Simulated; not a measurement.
# Li4Y2, PBE: a self-consistent calculation at fixed positions

Program: an electronic-structure code (development build), plane waves with its own PAW datasets. The cell is a known structure type with other elements put in, at an estimated volume. It was generated, and needn't be a real material.

## Input

Lengths are in Å, energies in eV and positions fractional. Keys for the starting density, mixing and convergence are left out.

```yaml
crystal:
  lattice:
    - [5.552416, 0.0, 0.0]
    - [0.0, 5.552416, 0.0]
    - [0.0, 0.0, 3.73976]
  atoms:
    - { symbol: Li, position: [0.305, 0.305, 0.0] }
    - { symbol: Li, position: [0.195, 0.805, 0.5] }
    - { symbol: Li, position: [0.695, 0.695, 0.0] }
    - { symbol: Li, position: [0.805, 0.195, 0.5] }
    - { symbol: "Y", position: [0.0, 0.0, 0.0] }
    - { symbol: "Y", position: [0.5, 0.5, 0.5] }
kpoints:
  mp_grid: { grid: [3, 3, 5], shift: [0.0, 0.0, 0.5] }
magnetization:
  spin_polarized: false
scf:
  occupations: { method: fermi_dirac }
  lower_state_search: "off"
hamiltonian:
  pseudopotentials: { kind: paw }
  xc: pbe
basis:
  ecutwfc: 420
```

## Result

- Free energy: -8507.1128 eV per cell, -1417.8521 eV per atom (its zero depends on the PAW datasets)
- Energy extrapolated to zero smearing: -8507.0045 eV per cell
- Valence electrons: 34
- k-points at the start of the run: 9
- Spin: not polarised

Electrons near each atom are the smooth valence density's integral over a sphere (radii in Å: Li 1.40, Y 1.40). The spheres may overlap, only waves up to 11 Å⁻¹ are summed, and the values aren't ionic charges.

| Atom | Electrons |
|---|---|
| Li 1 | 3.05 |
| Li 2 | 3.05 |
| Li 3 | 3.05 |
| Li 4 | 3.05 |
| Y 5 | 9.11 |
| Y 6 | 9.11 |

Long-wave Fourier components of the smooth valence density, as its integral over the cell times exp(-iG·r), in electrons:

| h k l | d, Å | Re | Im |
|---|---|---|---|
| 1 1 0 | 3.926 | 14.5 | 0.00 |
| 1 -1 0 | 3.926 | 14.5 | 0.00 |
| 0 1 1 | 3.102 | 8.02 | 0.00 |
| 0 1 -1 | 3.102 | 8.02 | 0.00 |
| 1 0 1 | 3.102 | 8.02 | 0.00 |
| 1 0 -1 | 3.102 | 8.02 | 0.00 |
| 0 2 0 | 2.776 | 4.41 | 0.00 |
| 2 0 0 | 2.776 | 4.41 | 0.00 |
| 1 1 1 | 2.708 | -5.79 | 0.00 |
| 1 1 -1 | 2.708 | -5.79 | 0.00 |
| 1 -1 1 | 2.708 | 5.79 | 0.00 |
| 1 -1 -1 | 2.708 | 5.79 | 0.00 |
| 1 2 0 | 2.483 | 3.74 | 0.00 |
| 1 -2 0 | 2.483 | -3.74 | 0.00 |

This state isn't known to be the ground state.
